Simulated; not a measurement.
# Cu2Ce2Sn2, a composed functional: a self-consistent calculation at fixed positions

Program: an electronic-structure code (development build), plane waves with its own PAW datasets. The cell is strained, with displaced atoms. It was generated, and needn't be a real material.

## Input

Lengths are in Å, energies in eV and positions fractional. Keys for the starting density, mixing and convergence are left out.

```yaml
crystal:
  lattice:
    - [2.250497, 3.965953, 0.026037]
    - [-2.375933, 4.038374, 0.034848]
    - [-0.015122, 0.060325, 7.801355]
  atoms:
    - { symbol: Cu, position: [0.292462, 0.288964, 0.24846] }
    - { symbol: Cu, position: [0.60609, 0.664059, 0.7481] }
    - { symbol: Ce, position: [0.951348, 0.062805, 0.983256] }
    - { symbol: Ce, position: [0.023677, 0.963406, 0.519742] }
    - { symbol: Sn, position: [0.327246, 0.311201, 0.719263] }
    - { symbol: Sn, position: [0.727596, 0.681096, 0.296996] }
kpoints:
  mp_grid: { grid: [3, 3, 1], shift: [0, 0, 0] }
magnetization:
  spin_polarized: false
scf:
  occupations: { method: cold, width: 0.0223 }
hamiltonian:
  pseudopotentials: { kind: paw }
  xc: { exchange: pbe, correlation: pbe, exx: { coeff: 0.071 } }
basis:
  ecutwfc: 420
```

## Result

The hybrid ran on the mesh above. Its free energy and density were then corrected to a 5×5×3 mesh, by adding the change that a PBE run showed between the two meshes.

- Free energy: -38453.2972 eV per cell, -6408.8829 eV per atom (its zero depends on the PAW datasets)
- Valence electrons: 90
- k-points at the start of the run: 5
- Spin: not polarised

Electrons near each atom are the smooth valence density's integral over a sphere (radii in Å: Cu 1.40, Ce 1.40, Sn 1.40). The spheres may overlap, only waves up to 11 Å⁻¹ are summed, and the values aren't ionic charges.

| Atom | Electrons |
|---|---|
| Cu 1 | 18.57 |
| Cu 2 | 18.54 |
| Ce 3 | 9.24 |
| Ce 4 | 9.36 |
| Sn 5 | 12.49 |
| Sn 6 | 12.48 |

Long-wave Fourier components of the smooth valence density, as its integral over the cell times exp(-iG·r), in electrons:

| h k l | d, Å | Re | Im |
|---|---|---|---|
| 0 0 1 | 7.801 | -6.22 | 2.63 |
| 0 1 0 | 4.059 | -7.53 | -3.12 |
| 1 1 0 | 4.000 | -17.9 | -5.97 |
| 1 0 0 | 3.951 | -10.2 | -3.57 |
| 0 0 2 | 3.900 | -37.0 | 0.87 |
| 0 1 1 | 3.617 | -10.2 | -7.41 |
| 0 1 -1 | 3.585 | 13.4 | -2.07 |
| 1 1 1 | 3.582 | 14.6 | 14.0 |
| 1 1 -1 | 3.538 | -7.98 | -15.2 |
| 1 0 1 | 3.531 | -6.71 | -8.69 |
| 1 0 -1 | 3.518 | 8.93 | 11.0 |
| 0 1 2 | 2.828 | 17.4 | 1.19 |
| 1 1 2 | 2.814 | 36.2 | 3.54 |
| 0 1 -2 | 2.797 | 29.2 | 2.41 |

This state isn't known to be the ground state.
